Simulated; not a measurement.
# Ni2Te2, PBE +U: a self-consistent calculation at fixed positions

Program: an electronic-structure code (development build), plane waves with its own PAW datasets. The cell is a known structure type with other elements put in, at an estimated volume. It was generated, and needn't be a real material.

## Input

Lengths are in Å, energies in eV and positions fractional. Keys for the starting density, mixing and convergence are left out.

```yaml
crystal:
  lattice:
    - [3.0735818, 3.0735818, 0.0]
    - [-3.0735818, 3.0735818, 0.0]
    - [0.0, 0.0, 6.14716359]
  atoms:
    - { symbol: Ni, position: [0.0, 0.0, 0.0], spin: 2.0 }
    - { symbol: Ni, position: [0.5, 0.5, 0.5], spin: 2.0 }
    - { symbol: Te, position: [0.5, 0.0, 0.25] }
    - { symbol: Te, position: [0.0, 0.5, 0.75] }
kpoints:
  mp_grid: { grid: [4, 4, 3], shift: [0.5, 0.5, 0.0] }
magnetization:
  spin_polarized: true
scf:
  occupations: { method: gaussian, width: 0.0131 }
hamiltonian:
  pseudopotentials: { kind: paw }
  xc: pbe
  hubbard:
    sites: [{ species: Ni, l: d, u_eff: 3.9 }]
    projectors: all-electron-ortho-atomic
basis:
  ecutwfc: 420
```

## Result

- Free energy: -25635.9019 eV per cell, -6408.9755 eV per atom (its zero depends on the PAW datasets)
- Energy extrapolated to zero smearing: -25635.9018 eV per cell
- Valence electrons: 68
- k-points at the start of the run: 24 (the crystal's symmetry wasn't imposed)
- Spin: collinear
- Total spin moment of the cell: about 2.3 μB

Electrons near each atom are the smooth valence density's integral over a sphere (radii in Å: Ni 1.38, Te 1.40). The spheres may overlap, only waves up to 11 Å⁻¹ are summed, and the values aren't ionic charges. The spin moments are the program's own, from other spheres that don't overlap.

| Atom | Electrons | Spin moment, μB |
|---|---|---|
| Ni 1 | 17.26 | 1.03 |
| Ni 2 | 17.26 | 1.03 |
| Te 3 | 14.10 | 0.04 |
| Te 4 | 14.10 | 0.04 |

Long-wave Fourier components of the smooth valence density, as the integral over the cell of the density times exp(-iG·r), in electrons:

| h k l | d, Å | Re | Im |
|---|---|---|---|
| 0 1 1 | 3.549 | 29.0 | -21.4 |
| 0 1 -1 | 3.549 | 29.2 | 21.2 |
| 1 0 1 | 3.549 | 29.1 | 21.3 |
| 1 0 -1 | 3.549 | 29.1 | -21.3 |
| 1 1 0 | 3.074 | 8.33 | -0.05 |
| 1 -1 0 | 3.074 | 8.33 | 0.05 |
| 0 0 2 | 3.074 | 8.31 | 0.05 |
| 0 2 0 | 2.173 | 35.8 | 0.02 |
| 2 0 0 | 2.173 | 35.6 | 0.00 |
| 1 1 2 | 2.173 | 35.6 | 0.00 |
| 1 1 -2 | 2.173 | 35.8 | 0.02 |
| 1 -1 2 | 2.173 | 35.8 | -0.02 |
| 1 -1 -2 | 2.173 | 35.6 | 0.00 |
| 1 2 1 | 1.853 | 19.6 | 10.7 |

A later search on this cell and these settings reached a state 3.7 meV per atom lower, so the state above isn't the ground state.
